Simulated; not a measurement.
# Hg4Lu4, r2SCAN: a self-consistent calculation at fixed positions

Program: an electronic-structure code (development build), plane waves with its own PAW datasets. The cell is a slab in vacuum. It was generated, and needn't be a real material.

## Input

Lengths are in Å, energies in eV and positions fractional. Keys for the starting density, mixing and convergence are left out.

```yaml
crystal:
  lattice:
    - [3.795532, 0.0, 0.0]
    - [-0.178888, 3.722696, 0.0]
    - [0.0, 0.0, 23.018839]
  atoms:
    - { symbol: Hg, position: [0.973326, 0.002426, 0.097109] }
    - { symbol: Hg, position: [0.047314, 0.902159, 0.277682] }
    - { symbol: Hg, position: [0.051957, 0.773456, 0.429881] }
    - { symbol: Hg, position: [0.104016, 0.705318, 0.621593] }
    - { symbol: Lu, position: [0.485259, 0.535321, 0.04734] }
    - { symbol: Lu, position: [0.664356, 0.427113, 0.184268] }
    - { symbol: Lu, position: [0.575781, 0.265538, 0.350623] }
    - { symbol: Lu, position: [0.450758, 0.247124, 0.509972] }
kpoints:
  mp_grid: { grid: [5, 5, 1], shift: [0.5, 0.5, 0.0] }
magnetization:
  spin_polarized: false
scf:
  occupations: { method: fermi_dirac }
  lower_state_search: "off"
hamiltonian:
  pseudopotentials: { kind: paw }
  xc: r2scan
basis:
  ecutwfc: 500
```

## Result

- Free energy: -114286.5064 eV per cell, -14285.8133 eV per atom (its zero depends on the PAW datasets)
- Energy extrapolated to zero smearing: -114286.4224 eV per cell
- Valence electrons: 180
- k-points at the start of the run: 13
- Spin: not polarised

Electrons near each atom are the smooth valence density's integral over a sphere (radii in Å: Hg 1.40, Lu 1.40). The spheres may overlap, only waves up to 11 Å⁻¹ are summed, and the values aren't ionic charges.

| Atom | Electrons |
|---|---|
| Hg 1 | 18.88 |
| Hg 2 | 18.70 |
| Hg 3 | 18.70 |
| Hg 4 | 18.47 |
| Lu 5 | 22.83 |
| Lu 6 | 22.73 |
| Lu 7 | 22.75 |
| Lu 8 | 22.65 |

Long-wave Fourier components of the smooth valence density, as its integral over the cell times exp(-iG·r), in electrons:

| h k l | d, Å | Re | Im |
|---|---|---|---|
| 0 0 1 | 23.019 | -25.2 | -74.0 |
| 0 0 2 | 11.509 | 21.8 | -27.2 |
| 0 0 3 | 7.673 | 3.90 | -19.6 |
| 0 0 4 | 5.755 | -11.0 | -23.4 |
| 0 0 5 | 4.604 | -5.83 | -19.1 |
| 0 0 6 | 3.837 | 9.02 | -7.50 |
| 1 0 0 | 3.791 | -9.83 | 2.15 |
| 1 0 1 | 3.741 | 17.9 | 26.1 |
| 1 0 -1 | 3.741 | -28.7 | 11.8 |
| 0 1 0 | 3.723 | -12.4 | -5.58 |
| 0 1 1 | 3.675 | -28.8 | 4.86 |
| 0 1 -1 | 3.675 | 3.01 | 7.12 |
| 1 0 2 | 3.601 | -19.9 | -24.8 |
| 1 0 -2 | 3.601 | -20.9 | -13.7 |

This state isn't known to be the ground state.
